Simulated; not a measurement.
# Ce2Ge2Os2, PBE: a self-consistent calculation at fixed positions

Program: an electronic-structure code (development build), plane waves with its own PAW datasets. The cell is a known structure type with other elements put in, then strained and with its atoms displaced. It was generated, and needn't be a real material.

## Input

Lengths are in Å, energies in eV and positions fractional. Keys for the starting density, mixing and convergence are left out.

```yaml
crystal:
  lattice:
    - [4.342643, 0.012755, -0.018127]
    - [0.012755, 4.223872, -0.034438]
    - [-0.030262, -0.05749, 6.934191]
  atoms:
    - { symbol: Ce, position: [0.238772, 0.246669, 0.683036] }
    - { symbol: Ce, position: [0.746846, 0.75028, 0.315691] }
    - { symbol: Ge, position: [0.248226, 0.252236, 0.161014] }
    - { symbol: Ge, position: [0.741197, 0.758197, 0.823979] }
    - { symbol: Os, position: [0.750323, 0.251675, 0.001103] }
    - { symbol: Os, position: [0.263469, 0.758828, 0.006433] }
kpoints:
  mp_grid: { grid: [4, 4, 3], shift: [0.5, 0.0, 0.5] }
magnetization:
  spin_polarized: false
scf:
  occupations: { method: fermi_dirac }
  lower_state_search: "off"
hamiltonian:
  pseudopotentials: { kind: paw }
  xc: pbe
basis:
  ecutwfc: 420
```

## Result

- Free energy: -44512.3822 eV per cell, -7418.7304 eV per atom (its zero depends on the PAW datasets)
- Energy extrapolated to zero smearing: -44512.1774 eV per cell
- Valence electrons: 84
- k-points at the start of the run: 24
- Spin: not polarised

Electrons near each atom are the smooth valence density's integral over a sphere (radii in Å: Ce 1.40, Ge 1.40, Os 1.40). The spheres may overlap, only waves up to 11 Å⁻¹ are summed, and the values aren't ionic charges.

| Atom | Electrons |
|---|---|
| Ce 1 | 9.39 |
| Ce 2 | 9.39 |
| Ge 3 | 13.74 |
| Ge 4 | 13.53 |
| Os 5 | 15.16 |
| Os 6 | 15.18 |

Long-wave Fourier components of the smooth valence density, as its integral over the cell times exp(-iG·r), in electrons:

| h k l | d, Å | Re | Im |
|---|---|---|---|
| 0 0 1 | 6.933 | 33.3 | -0.12 |
| 1 0 0 | 4.343 | -1.15 | 0.05 |
| 0 1 0 | 4.223 | 1.13 | -0.02 |
| 1 0 -1 | 3.694 | 6.59 | -0.73 |
| 1 0 1 | 3.666 | -9.10 | -0.89 |
| 0 1 -1 | 3.634 | 7.79 | -1.58 |
| 0 1 1 | 3.581 | -6.65 | -0.16 |
| 0 0 2 | 3.467 | 1.90 | -2.09 |
| 1 1 0 | 3.037 | -10.4 | -1.94 |
| 1 -1 0 | 3.019 | 10.2 | 1.82 |
| 1 1 -1 | 2.800 | 10.7 | -0.35 |
| 1 -1 1 | 2.774 | -11.7 | 1.39 |
| 1 1 1 | 2.764 | 11.0 | -1.91 |
| 1 -1 -1 | 2.762 | -10.1 | -0.12 |

This state isn't known to be the ground state.
